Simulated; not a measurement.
# IrAs, r2SCAN +U with spin-orbit coupling: a self-consistent calculation at fixed positions

Program: an electronic-structure code (development build), plane waves with its own PAW datasets. The cell is a known structure type with other elements put in, at an estimated volume, with no exact symmetry. It was generated, and needn't be a real material.

## Input

Lengths are in Å, energies in eV and positions fractional. Keys for the starting density, mixing and convergence are left out.

```yaml
crystal:
  lattice:
    - [0.0, 2.89966769, 2.89966769]
    - [2.89966769, 0.0, 2.89966769]
    - [2.89966769, 2.89966769, 0.0]
  atoms:
    - { symbol: Ir, position: [0.989731834, 0.01436814, 0.992462339] }
    - { symbol: As, position: [0.248612956, 0.249155704, 0.260813675] }
kpoints:
  mp_grid: { grid: [5, 5, 5], shift: [0.0, 0.0, 0.0] }
magnetization:
  noncollinear: true
  spin_orbit: true
scf:
  occupations: { method: fermi_dirac, width: 0.0153 }
hamiltonian:
  pseudopotentials: { kind: paw_fr }
  xc: r2scan
  hubbard:
    projectors: all-electron-ortho-atomic
    sites: [{ species: Ir, l: d, u: 3.47, j: 0.64 }]
basis:
  ecutwfc: 500
```

## Result

- Free energy: -16782.9486 eV per cell, -8391.4743 eV per atom (its zero depends on the PAW datasets)
- Energy extrapolated to zero smearing: -16782.9480 eV per cell
- Valence electrons: 32
- k-points at the start of the run: 63
- Spin: spinor wavefunctions, with every site's spin moment under 0.01 μB

Electrons near each atom are the smooth valence density's integral over a sphere (radii in Å: Ir 1.40, As 1.40). The spheres may overlap, only waves up to 11 Å⁻¹ are summed, and the values aren't ionic charges.

| Atom | Electrons |
|---|---|
| Ir 1 | 15.90 |
| As 2 | 14.12 |

Eigenvalues of the Hubbard occupation matrices (spin and orbital together):

- Ir 1 5d: 0.68 0.68 0.76 0.76 0.76 0.76 0.93 0.93 0.93 0.93

Long-wave Fourier components of the smooth valence density, as its integral over the cell times exp(-iG·r), in electrons:

| h k l | d, Å | Re | Im |
|---|---|---|---|
| 0 0 1 | 3.348 | 10.3 | -10.1 |
| 0 1 0 | 3.348 | 11.0 | -11.6 |
| 1 0 0 | 3.348 | 11.1 | -9.94 |
| 1 1 1 | 3.348 | 11.6 | 10.9 |
| 0 1 1 | 2.900 | -0.10 | 0.20 |
| 1 0 1 | 2.900 | -0.15 | 1.66 |
| 1 1 0 | 2.900 | -0.11 | -0.39 |
| 0 1 -1 | 2.050 | 13.2 | -0.28 |
| 1 0 -1 | 2.050 | 13.3 | 0.66 |
| 1 1 2 | 2.050 | 13.2 | -0.48 |
| 1 -1 0 | 2.050 | 13.2 | 0.95 |
| 1 2 1 | 2.050 | 13.3 | -0.77 |
| 2 1 1 | 2.050 | 13.3 | 0.18 |
| 0 1 2 | 1.749 | 5.13 | 6.07 |

This state isn't known to be the ground state.
